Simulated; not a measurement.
# O2S2La2CuMn, a composed functional: a self-consistent calculation at fixed positions

Program: an electronic-structure code (development build), plane waves with its own PAW datasets. The cell is a crystal's, with a point defect. It was generated, and needn't be a real material.

## Input

Lengths are in Å, energies in eV and positions fractional. Keys for the starting density, mixing and convergence are left out.

```yaml
crystal:
  lattice:
    - [4.051191, -0.045401, 0.051201]
    - [-0.045401, 3.944929, -0.030237]
    - [0.109127, -0.064446, 8.466175]
  atoms:
    - { symbol: O, position: [0.235748, 0.774796, 0.013063] }
    - { symbol: O, position: [0.745076, 0.243509, 0.992682] }
    - { symbol: S, position: [0.243038, 0.254852, 0.646822] }
    - { symbol: S, position: [0.720642, 0.767284, 0.347516] }
    - { symbol: La, position: [0.276343, 0.247544, 0.124895] }
    - { symbol: La, position: [0.793328, 0.737639, 0.849847] }
    - { symbol: Cu, position: [0.290137, 0.71753, 0.501604] }
    - { symbol: Mn, position: [0.743807, 0.230568, 0.489713] }
kpoints:
  mp_grid: { grid: [5, 5, 2], shift: [0.5, 0.0, 0.5] }
magnetization:
  spin_polarized: false
scf:
  occupations: { method: cold, width: 0.2708 }
  lower_state_search: "off"
hamiltonian:
  pseudopotentials: { kind: paw }
  xc: { exchange: rpw86, correlation: none }
total_charge: -2
basis:
  ecutwfc: 420
```

## Result

- Free energy: -25857.7623 eV per cell, -3232.2203 eV per atom (its zero depends on the PAW datasets)
- Energy extrapolated to zero smearing: -25857.7638 eV per cell
- Valence electrons: 82
- k-points at the start of the run: 25
- Spin: not polarised

Electrons near each atom are the smooth valence density's integral over a sphere (radii in Å: O 0.95, S 1.32, La 1.40, Cu 1.40, Mn 1.40). The spheres may overlap, only waves up to 11 Å⁻¹ are summed, and the values aren't ionic charges.

| Atom | Electrons |
|---|---|
| O 1 | 5.90 |
| O 2 | 5.87 |
| S 3 | 5.69 |
| S 4 | 5.78 |
| La 5 | 8.70 |
| La 6 | 8.53 |
| Cu 7 | 19.03 |
| Mn 8 | 14.95 |

Long-wave Fourier components of the smooth valence density, as its integral over the cell times exp(-iG·r), in electrons:

| h k l | d, Å | Re | Im |
|---|---|---|---|
| 0 0 1 | 8.463 | -15.1 | -0.10 |
| 0 0 2 | 4.232 | 34.6 | 0.49 |
| 1 0 0 | 4.049 | -4.13 | -3.74 |
| 0 1 0 | 3.944 | -0.87 | 3.69 |
| 1 0 1 | 3.689 | 3.07 | 5.45 |
| 1 0 -1 | 3.617 | 7.21 | 0.58 |
| 0 1 -1 | 3.595 | 5.15 | -3.48 |
| 0 1 1 | 3.555 | -0.30 | -5.39 |
| 1 0 2 | 2.963 | -19.3 | -3.92 |
| 0 1 -2 | 2.907 | 8.78 | 2.37 |
| 1 0 -2 | 2.889 | 10.8 | -5.98 |
| 0 1 2 | 2.864 | -9.98 | 2.60 |
| 1 -1 0 | 2.857 | -19.7 | 5.12 |
| 0 0 3 | 2.821 | -16.9 | -3.26 |

This state isn't known to be the ground state.
